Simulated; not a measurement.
# Cu2S4SnZn, r2SCAN: a self-consistent calculation at fixed positions

Program: an electronic-structure code (development build), plane waves with its own PAW datasets. The cell is a crystal's, with a point defect. It was generated, and needn't be a real material.

## Input

Lengths are in Å, energies in eV and positions fractional. Keys for the starting density, mixing and convergence are left out.

```yaml
crystal:
  lattice:
    - [0.010554, 5.466528, 0.0214]
    - [5.469761, 0.010554, 0.013943]
    - [2.726239, 2.717178, -5.429643]
  atoms:
    - { symbol: Cu, position: [0.992911, 0.988473, 0.970347] }
    - { symbol: Cu, position: [0.744656, 0.225019, 0.537554] }
    - { symbol: S, position: [0.284764, 0.737206, 0.483409] }
    - { symbol: Sn, position: [0.48488, 0.552578, 0.99683] }
    - { symbol: S, position: [0.363463, 0.878937, 0.772996] }
    - { symbol: S, position: [0.062674, 0.084514, 0.260804] }
    - { symbol: Zn, position: [0.884751, 0.34371, 0.789229] }
    - { symbol: S, position: [0.621623, 0.643625, 0.202509] }
kpoints:
  mp_grid: { grid: [4, 4, 4], shift: [0.0, 0.0, 0.0] }
magnetization:
  spin_polarized: false
scf:
  occupations: { method: tetrahedron }
  lower_state_search: "off"
hamiltonian:
  pseudopotentials: { kind: paw }
  xc: r2scan
basis:
  ecutwfc: 500
```

## Result

- Free energy: -26245.3026 eV per cell, -3280.6628 eV per atom (its zero depends on the PAW datasets)
- Valence electrons: 88
- k-points at the start of the run: 36
- Spin: not polarised

Electrons near each atom are the smooth valence density's integral over a sphere (radii in Å: Cu 1.40, S 1.32, Sn 1.40, Zn 1.40). The spheres may overlap, only waves up to 11 Å⁻¹ are summed, and the values aren't ionic charges.

| Atom | Electrons |
|---|---|
| Cu 1 | 19.07 |
| Cu 2 | 18.44 |
| S 3 | 5.19 |
| Sn 4 | 12.94 |
| S 5 | 5.73 |
| S 6 | 5.21 |
| Zn 7 | 11.58 |
| S 8 | 5.76 |

Long-wave Fourier components of the smooth valence density, as its integral over the cell times exp(-iG·r), in electrons:

| h k l | d, Å | Re | Im |
|---|---|---|---|
| 0 0 1 | 5.447 | 11.4 | 12.8 |
| 1 0 0 | 4.901 | 10.2 | 17.3 |
| 0 1 0 | 4.898 | 7.52 | -12.1 |
| 0 1 1 | 4.878 | 12.5 | 16.2 |
| 1 0 1 | 4.871 | 0.83 | -3.91 |
| 1 1 1 | 3.874 | 11.7 | -0.55 |
| 1 -1 0 | 3.859 | -0.07 | 9.72 |
| 1 1 0 | 3.171 | 43.3 | -14.4 |
| 1 -1 -1 | 3.152 | 39.0 | 17.5 |
| 1 -1 1 | 3.146 | 35.9 | -15.6 |
| 1 1 2 | 3.143 | 39.3 | 17.2 |
| 1 0 -1 | 3.036 | 14.3 | -16.4 |
| 0 1 -1 | 3.033 | -6.00 | 14.7 |
| 0 1 2 | 3.018 | 5.68 | 0.94 |

This state isn't known to be the ground state.
